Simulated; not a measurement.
# Ca8C4, a composed functional: a self-consistent calculation at fixed positions

Program: an electronic-structure code (development build), plane waves with its own PAW datasets. The cell is a known structure type with other elements put in, then strained and with its atoms displaced. It was generated, and needn't be a real material.

## Input

Lengths are in Å, energies in eV and positions fractional. Keys for the starting density, mixing and convergence are left out.

```yaml
crystal:
  lattice:
    - [6.908852, 0.003628, 0.048163]
    - [0.002341, 4.487, -0.018573]
    - [0.057795, -0.034538, 8.385514]
  atoms:
    - { symbol: Ca, position: [0.996276, 0.245923, 0.690952] }
    - { symbol: Ca, position: [0.476889, 0.734052, 0.193684] }
    - { symbol: Ca, position: [0.510736, 0.244277, 0.813044] }
    - { symbol: Ca, position: [0.980368, 0.736737, 0.318408] }
    - { symbol: C, position: [0.248807, 0.241338, 0.410262] }
    - { symbol: C, position: [0.264796, 0.716828, 0.9101] }
    - { symbol: C, position: [0.763804, 0.261257, 0.088547] }
    - { symbol: C, position: [0.750107, 0.774628, 0.582472] }
    - { symbol: Ca, position: [0.167189, 0.270603, 0.084942] }
    - { symbol: Ca, position: [0.335455, 0.741982, 0.58065] }
    - { symbol: Ca, position: [0.65115, 0.25213, 0.427198] }
    - { symbol: Ca, position: [0.832098, 0.748082, 0.920151] }
kpoints:
  mp_grid: { grid: [3, 4, 2], shift: [0.5, 0.5, 0.0] }
magnetization:
  spin_polarized: false
scf:
  occupations: { method: methfessel_paxton, width: 0.0346 }
  lower_state_search: "off"
hamiltonian:
  pseudopotentials: { kind: paw }
  xc: { exchange: r2scan, correlation: pbesol }
basis:
  ecutwfc: 500
```

## Result

- Free energy: -15606.2135 eV per cell, -1300.5178 eV per atom (its zero depends on the PAW datasets)
- Energy extrapolated to zero smearing: -15606.2135 eV per cell
- Valence electrons: 96
- k-points at the start of the run: 12
- Spin: not polarised

Electrons near each atom are the smooth valence density's integral over a sphere (radii in Å: Ca 1.40, C 1.06). The spheres may overlap, only waves up to 11 Å⁻¹ are summed, and the values aren't ionic charges.

| Atom | Electrons |
|---|---|
| Ca 1 | 8.41 |
| Ca 2 | 8.41 |
| Ca 3 | 8.42 |
| Ca 4 | 8.42 |
| C 5 | 3.35 |
| C 6 | 3.35 |
| C 7 | 3.33 |
| C 8 | 3.37 |
| Ca 9 | 8.51 |
| Ca 10 | 8.49 |
| Ca 11 | 8.51 |
| Ca 12 | 8.49 |

Long-wave Fourier components of the smooth valence density, as its integral over the cell times exp(-iG·r), in electrons:

| h k l | d, Å | Re | Im |
|---|---|---|---|
| 0 0 1 | 8.385 | -0.79 | 0.08 |
| 1 0 0 | 6.908 | -0.84 | 0.21 |
| 1 0 1 | 5.368 | 1.19 | -0.58 |
| 1 0 -1 | 5.296 | 3.96 | -0.29 |
| 0 1 0 | 4.487 | -2.63 | -0.11 |
| 0 0 2 | 4.192 | 1.35 | 0.56 |
| 0 1 -1 | 3.970 | -7.13 | -2.17 |
| 0 1 1 | 3.942 | 3.55 | 1.29 |
| 1 1 0 | 3.765 | 0.12 | 1.60 |
| 1 -1 0 | 3.761 | -0.43 | 1.76 |
| 1 0 2 | 3.606 | -9.36 | -0.06 |
| 1 0 -2 | 3.562 | 8.67 | 1.36 |
| 2 0 0 | 3.454 | 1.52 | 3.31 |
| 1 -1 1 | 3.450 | 7.35 | 0.50 |

This state isn't known to be the ground state.
